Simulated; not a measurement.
# V2O4, r2SCAN +U: a self-consistent calculation at fixed positions

Program: an electronic-structure code (development build), plane waves with its own PAW datasets. The cell is a known structure type with other elements put in, at an estimated volume. It was generated, and needn't be a real material.

## Input

Lengths are in Å, energies in eV and positions fractional. Keys for the starting density, mixing and convergence are left out.

```yaml
crystal:
  lattice:
    - [4.49407363, 0.0, 0.0]
    - [0.0, 4.49407363, 0.0]
    - [0.0, 0.0, 2.95418683]
  atoms:
    - { symbol: V, position: [0.0, 0.0, 0.0], spin: 1.0 }
    - { symbol: V, position: [0.5, 0.5, 0.5], spin: 1.0 }
    - { symbol: O, position: [0.304, 0.304, 0.0] }
    - { symbol: O, position: [0.696, 0.696, 0.0] }
    - { symbol: O, position: [0.804, 0.196, 0.5] }
    - { symbol: O, position: [0.196, 0.804, 0.5] }
kpoints:
  mp_grid: { grid: [4, 4, 6], shift: [0.0, 0.0, 0.5] }
magnetization:
  spin_polarized: true
scf:
  occupations: { method: gaussian, width: 0.0856 }
hamiltonian:
  pseudopotentials: { kind: paw }
  xc: r2scan
  hubbard:
    projectors: all-electron-ortho-atomic
    sites: [{ species: V, l: d, u_eff: 2.32 }]
basis:
  ecutwfc: 500
```

## Result

- Free energy: -8109.9264 eV per cell, -1351.6544 eV per atom (its zero depends on the PAW datasets)
- Energy extrapolated to zero smearing: -8109.9264 eV per cell
- Valence electrons: 50
- k-points at the start of the run: 18
- Spin: collinear
- Total spin moment of the cell: about 2.0 μB

Electrons near each atom are the smooth valence density's integral over a sphere (radii in Å: V 1.40, O 0.95). The spheres may overlap, only waves up to 11 Å⁻¹ are summed, and the values aren't ionic charges. The spin moments are the program's own, from other spheres that don't overlap.

| Atom | Electrons | Spin moment, μB |
|---|---|---|
| V 1 | 13.20 | 0.89 |
| V 2 | 13.20 | 0.89 |
| O 3 | 5.80 | -0.05 |
| O 4 | 5.80 | -0.05 |
| O 5 | 5.80 | -0.05 |
| O 6 | 5.80 | -0.05 |

Long-wave Fourier components of the smooth valence density, as its integral over the cell times exp(-iG·r), in electrons:

| h k l | d, Å | Re | Im |
|---|---|---|---|
| 1 1 0 | 3.178 | 18.9 | 0.00 |
| 1 -1 0 | 3.178 | 18.9 | 0.00 |
| 0 1 1 | 2.469 | 8.72 | 0.00 |
| 0 1 -1 | 2.469 | 8.72 | 0.00 |
| 1 0 1 | 2.469 | 8.72 | 0.00 |
| 1 0 -1 | 2.469 | 8.72 | 0.00 |
| 0 2 0 | 2.247 | 1.89 | 0.00 |
| 2 0 0 | 2.247 | 1.89 | 0.00 |
| 1 1 1 | 2.164 | -11.9 | 0.00 |
| 1 1 -1 | 2.164 | -11.9 | 0.00 |
| 1 -1 1 | 2.164 | 11.9 | 0.00 |
| 1 -1 -1 | 2.164 | 11.9 | 0.00 |
| 1 2 0 | 2.010 | 7.46 | 0.00 |
| 1 -2 0 | 2.010 | -7.46 | 0.00 |

This state isn't known to be the ground state.
